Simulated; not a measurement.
# Ga8U8, PBE: a self-consistent calculation at fixed positions

Program: an electronic-structure code (development build), plane waves with its own PAW datasets. The cell matches entry 1522410 of the Crystallography Open Database, at 1.037 times its volume per atom.

## Input

Lengths are in Å, energies in eV and positions fractional. Keys for the starting density, mixing and convergence are left out.

```yaml
crystal:
  lattice:
    - [4.75760712, 3.84657597, 0.0]
    - [4.75760712, -3.84657597, 0.0]
    - [0.0, 0.0, -9.53545938]
  symmetry: { detect: false, time_reversal: true }
  atoms:
    - { symbol: Ga, position: [0.614, 0.906, 0.75] }
    - { symbol: Ga, position: [0.386, 0.094, 0.25] }
    - { symbol: Ga, position: [0.906, 0.614, 0.25] }
    - { symbol: Ga, position: [0.094, 0.386, 0.75] }
    - { symbol: Ga, position: [0.689, 0.311, 0.882] }
    - { symbol: Ga, position: [0.311, 0.689, 0.382] }
    - { symbol: Ga, position: [0.311, 0.689, 0.118] }
    - { symbol: Ga, position: [0.689, 0.311, 0.618] }
    - { symbol: U, position: [0.3, 0.3, 0.0], spin: 2.0 }
    - { symbol: U, position: [0.7, 0.7, 0.5], spin: 2.0 }
    - { symbol: U, position: [0.7, 0.7, 0.0], spin: 2.0 }
    - { symbol: U, position: [0.3, 0.3, 0.5], spin: 2.0 }
    - { symbol: U, position: [0.0, 0.0, 0.0], spin: 2.0 }
    - { symbol: U, position: [0.0, 0.0, 0.5], spin: 2.0 }
    - { symbol: U, position: [0.212, 0.788, 0.75], spin: 2.0 }
    - { symbol: U, position: [0.788, 0.212, 0.25], spin: 2.0 }
kpoints:
  mp_grid: { grid: [3, 3, 2], shift: [0.5, 0.5, 0.0] }
magnetization:
  spin_polarized: true
scf:
  occupations: { method: gaussian, width: 0.0218 }
  lower_state_search: "off"
hamiltonian:
  pseudopotentials: { kind: paw }
  xc: pbe
basis:
  ecutwfc: 420
```

## Result

- Free energy: -142977.3455 eV per cell, -8936.0841 eV per atom (its zero depends on the PAW datasets)
- Energy extrapolated to zero smearing: -142977.3419 eV per cell
- Valence electrons: 216
- k-points at the start of the run: 10
- Spin: collinear

Electrons near each atom are the smooth valence density's integral over a sphere (radii in Å: Ga 1.40, U 1.40). The spheres may overlap, only waves up to 11 Å⁻¹ are summed, and the values aren't ionic charges. The spin moments are the program's own, from other spheres that don't overlap.

| Atom | Electrons | Spin moment, μB |
|---|---|---|
| Ga 1 | 12.29 | 0.00 |
| Ga 2 | 12.29 | 0.00 |
| Ga 3 | 12.29 | 0.00 |
| Ga 4 | 12.29 | 0.00 |
| Ga 5 | 12.45 | 0.01 |
| Ga 6 | 12.45 | 0.01 |
| Ga 7 | 12.45 | 0.01 |
| Ga 8 | 12.45 | 0.01 |
| U 9 | 11.17 | 1.73 |
| U 10 | 11.17 | 1.73 |
| U 11 | 11.17 | 1.73 |
| U 12 | 11.17 | 1.73 |
| U 13 | 11.42 | 1.94 |
| U 14 | 11.42 | 1.94 |
| U 15 | 11.11 | 2.02 |
| U 16 | 11.11 | 2.02 |

Long-wave Fourier components of the smooth valence density, as the integral over the cell of the density times exp(-iG·r), in electrons:

| h k l | d, Å | Re | Im |
|---|---|---|---|
| 0 1 0 | 5.982 | -2.17 | 0.00 |
| 1 0 0 | 5.982 | -2.17 | 0.00 |
| 0 1 1 | 5.068 | 11.2 | 0.00 |
| 0 1 -1 | 5.068 | -11.2 | 0.00 |
| 1 0 1 | 5.068 | -11.2 | 0.00 |
| 1 0 -1 | 5.068 | 11.2 | 0.00 |
| 0 0 2 | 4.768 | -2.41 | 0.00 |
| 1 1 0 | 4.758 | 7.54 | 0.00 |
| 1 -1 0 | 3.847 | -7.40 | 0.00 |
| 0 1 2 | 3.728 | -0.59 | 0.00 |
| 0 1 -2 | 3.728 | -0.59 | 0.00 |
| 1 0 2 | 3.728 | -0.59 | 0.00 |
| 1 0 -2 | 3.728 | -0.59 | 0.00 |
| 1 -1 1 | 3.567 | -13.2 | 0.00 |

This state isn't known to be the ground state. An open f shell has many self-consistent states, and a run often ends in a higher one.
